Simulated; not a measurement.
# NdBaFe2O5, PBE: a self-consistent calculation at fixed positions

Program: an electronic-structure code (development build), plane waves with its own PAW datasets. The cell matches entry 4113932 of the Crystallography Open Database, at 1.019 times its volume per atom.

## Input

Lengths are in Å, energies in eV and positions fractional. Keys for the starting density, mixing and convergence are left out.

```yaml
crystal:
  lattice:
    - [3.990748, 0.0, 0.0]
    - [0.0, 3.97822, 0.0]
    - [0.0, 0.0, 7.688446]
  atoms:
    - { symbol: Nd, position: [0.0, 0.0, 0.5] }
    - { symbol: Ba, position: [0.0, 0.0, 0.0] }
    - { symbol: Fe, position: [0.5, 0.5, 0.25932] }
    - { symbol: Fe, position: [0.5, 0.5, 0.74068] }
    - { symbol: O, position: [0.5, 0.5, 0.0] }
    - { symbol: O, position: [0.5, 0.0, 0.30546] }
    - { symbol: O, position: [0.5, 0.0, 0.69454] }
    - { symbol: O, position: [0.0, 0.5, 0.30382] }
    - { symbol: O, position: [0.0, 0.5, 0.69618] }
kpoints:
  mp_grid: { grid: [5, 5, 3], shift: [0.0, 0.5, 0.5] }
magnetization:
  spin_polarized: false
scf:
  occupations: { method: fermi_dirac }
  lower_state_search: "off"
hamiltonian:
  pseudopotentials: { kind: paw }
  xc: pbe
basis:
  ecutwfc: 420
```

## Result

- Free energy: -25082.5459 eV per cell, -2786.9495 eV per atom (its zero depends on the PAW datasets)
- Energy extrapolated to zero smearing: -25082.1403 eV per cell
- Valence electrons: 86
- k-points at the start of the run: 18
- Spin: not polarised

Electrons near each atom are the smooth valence density's integral over a sphere (radii in Å: Nd 1.40, Ba 1.40, Fe 1.40, O 0.95). The spheres may overlap, only waves up to 11 Å⁻¹ are summed, and the values aren't ionic charges.

| Atom | Electrons |
|---|---|
| Nd 1 | 11.48 |
| Ba 2 | 7.37 |
| Fe 3 | 15.95 |
| Fe 4 | 15.95 |
| O 5 | 5.61 |
| O 6 | 5.62 |
| O 7 | 5.62 |
| O 8 | 5.62 |
| O 9 | 5.62 |

Long-wave Fourier components of the smooth valence density, as the integral over the cell of the density times exp(-iG·r), in electrons:

| h k l | d, Å | Re | Im |
|---|---|---|---|
| 0 0 1 | 7.688 | -7.66 | 0.00 |
| 1 0 0 | 3.991 | -17.1 | 0.00 |
| 0 1 0 | 3.978 | -17.1 | 0.00 |
| 0 0 2 | 3.844 | -22.4 | 0.00 |
| 1 0 1 | 3.542 | -6.79 | 0.00 |
| 1 0 -1 | 3.542 | -6.79 | 0.00 |
| 0 1 1 | 3.533 | -6.97 | 0.00 |
| 0 1 -1 | 3.533 | -6.97 | 0.00 |
| 1 1 0 | 2.817 | 18.1 | 0.00 |
| 1 -1 0 | 2.817 | 18.1 | 0.00 |
| 1 0 2 | 2.769 | 25.9 | 0.00 |
| 1 0 -2 | 2.769 | 25.9 | 0.00 |
| 0 1 2 | 2.764 | 26.1 | 0.00 |
| 0 1 -2 | 2.764 | 26.1 | 0.00 |

This state isn't known to be the ground state. Spin polarisation was switched off, and a magnetic state may lie much lower.
